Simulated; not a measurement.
# Rb2Gd2S4, r2SCAN: a self-consistent calculation at fixed positions

Program: an electronic-structure code (development build), plane waves with its own PAW datasets. The cell is strained, with displaced atoms. It was generated, and needn't be a real material.

## Input

Lengths are in Å, energies in eV and positions fractional. Keys for the starting density, mixing and convergence are left out.

```yaml
crystal:
  lattice:
    - [5.933012, 3.714981, -0.077428]
    - [-1.840708, 3.477754, 0.090754]
    - [-2.065674, 1.224381, 8.011097]
  atoms:
    - { symbol: Rb, position: [0.99005, 0.991733, 0.993197] }
    - { symbol: Rb, position: [0.495966, 0.501332, 0.99856] }
    - { symbol: Gd, position: [0.252767, 0.278392, 0.500525] }
    - { symbol: Gd, position: [0.751879, 0.752227, 0.510622] }
    - { symbol: S, position: [0.127489, 0.662061, 0.706648] }
    - { symbol: S, position: [0.614068, 0.147737, 0.699431] }
    - { symbol: S, position: [0.377527, 0.84204, 0.296054] }
    - { symbol: S, position: [0.873645, 0.338406, 0.31109] }
kpoints:
  mp_grid: { grid: [3, 5, 3], shift: [0.5, 0.0, 0.0] }
magnetization:
  spin_polarized: false
scf:
  occupations: { method: fermi_dirac, width: 0.0134 }
  lower_state_search: standard
hamiltonian:
  pseudopotentials: { kind: paw }
  xc: r2scan
basis:
  ecutwfc: 500
```

## Result

- Free energy: -28871.0473 eV per cell, -3608.8809 eV per atom (its zero depends on the PAW datasets)
- Energy extrapolated to zero smearing: -28871.0446 eV per cell
- Valence electrons: 78
- k-points at the start of the run: 23
- Spin: not polarised

Electrons near each atom are the smooth valence density's integral over a sphere (radii in Å: Rb 1.40, Gd 1.40, S 1.32). The spheres may overlap, only waves up to 11 Å⁻¹ are summed, and the values aren't ionic charges.

| Atom | Electrons |
|---|---|
| Rb 1 | 7.48 |
| Rb 2 | 7.49 |
| Gd 3 | 15.76 |
| Gd 4 | 15.76 |
| S 5 | 5.37 |
| S 6 | 5.40 |
| S 7 | 5.35 |
| S 8 | 5.36 |

Long-wave Fourier components of the smooth valence density, as its integral over the cell times exp(-iG·r), in electrons:

| h k l | d, Å | Re | Im |
|---|---|---|---|
| 0 0 1 | 7.945 | -23.7 | 1.68 |
| 1 0 0 | 6.883 | -0.51 | 0.03 |
| 1 0 -1 | 5.698 | 0.66 | -0.33 |
| 1 0 1 | 4.817 | -0.60 | 0.08 |
| 0 0 2 | 3.973 | 23.7 | -0.70 |
| 0 1 1 | 3.848 | 1.04 | 0.84 |
| 0 1 0 | 3.768 | -1.68 | 0.66 |
| 1 0 -2 | 3.722 | -0.89 | -0.33 |
| 1 1 0 | 3.479 | -10.8 | 3.30 |
| 2 0 0 | 3.442 | -13.1 | 1.55 |
| 1 1 1 | 3.413 | 19.5 | -2.57 |
| 2 0 -1 | 3.371 | 20.1 | 0.18 |
| 1 -1 -1 | 3.308 | -11.7 | -2.63 |
| 0 1 2 | 3.223 | -0.51 | -0.35 |

This state isn't known to be the ground state.
